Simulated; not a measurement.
# Se2GdNa, a composed functional: a self-consistent calculation at fixed positions

Program: an electronic-structure code (development build), plane waves with its own PAW datasets. The cell is a known structure type with other elements put in, at an estimated volume. It was generated, and needn't be a real material.

## Input

Lengths are in Å, energies in eV and positions fractional. Keys for the starting density, mixing and convergence are left out.

```yaml
crystal:
  lattice:
    - [4.12835325, 0.0, 0.0]
    - [-2.06417663, 3.57526006, 0.0]
    - [-2.06417663, 1.19175302, 7.03896939]
  atoms:
    - { symbol: Se, position: [0.26, 0.74, 0.78] }
    - { symbol: Se, position: [0.74, 0.26, 0.22] }
    - { symbol: Gd, position: [0.0, 0.0, 0.0] }
    - { symbol: Na, position: [0.5, 0.5, 0.5] }
kpoints:
  mp_grid: { grid: [5, 5, 3], shift: [0.0, 0.0, 0.5] }
magnetization:
  spin_polarized: false
scf:
  occupations: { method: fermi_dirac }
  lower_state_search: standard
hamiltonian:
  pseudopotentials: { kind: paw }
  xc: { exchange: r2scan, correlation: pbesol }
basis:
  ecutwfc: 500
```

## Result

- Free energy: -21815.8466 eV per cell, -5453.9616 eV per atom (its zero depends on the PAW datasets)
- Energy extrapolated to zero smearing: -21815.7755 eV per cell
- Valence electrons: 59
- k-points at the start of the run: 24
- Spin: not polarised

Electrons near each atom are the smooth valence density's integral over a sphere (radii in Å: Se 1.40, Gd 1.40, Na 1.40). The spheres may overlap, only waves up to 11 Å⁻¹ are summed, and the values aren't ionic charges.

| Atom | Electrons |
|---|---|
| Se 1 | 15.17 |
| Se 2 | 15.17 |
| Gd 3 | 15.80 |
| Na 4 | 8.21 |

Long-wave Fourier components of the smooth valence density, as its integral over the cell times exp(-iG·r), in electrons:

| h k l | d, Å | Re | Im |
|---|---|---|---|
| 0 0 1 | 7.039 | 13.2 | 0.00 |
| 0 1 0 | 3.525 | 3.24 | 0.00 |
| 1 0 0 | 3.525 | 3.24 | 0.00 |
| 1 -1 -1 | 3.525 | 3.24 | 0.00 |
| 0 0 2 | 3.519 | -3.52 | 0.00 |
| 0 1 1 | 3.386 | -4.99 | 0.00 |
| 1 -1 0 | 3.386 | -4.99 | 0.00 |
| 1 0 -1 | 3.386 | -4.99 | 0.00 |
| 0 1 -1 | 2.960 | 38.0 | 0.00 |
| 1 -1 -2 | 2.960 | 38.0 | 0.00 |
| 1 0 1 | 2.960 | 38.0 | 0.00 |
| 0 1 2 | 2.729 | -3.12 | 0.00 |
| 1 -1 1 | 2.729 | -3.12 | 0.00 |
| 1 0 -2 | 2.729 | -3.12 | 0.00 |

This state isn't known to be the ground state.
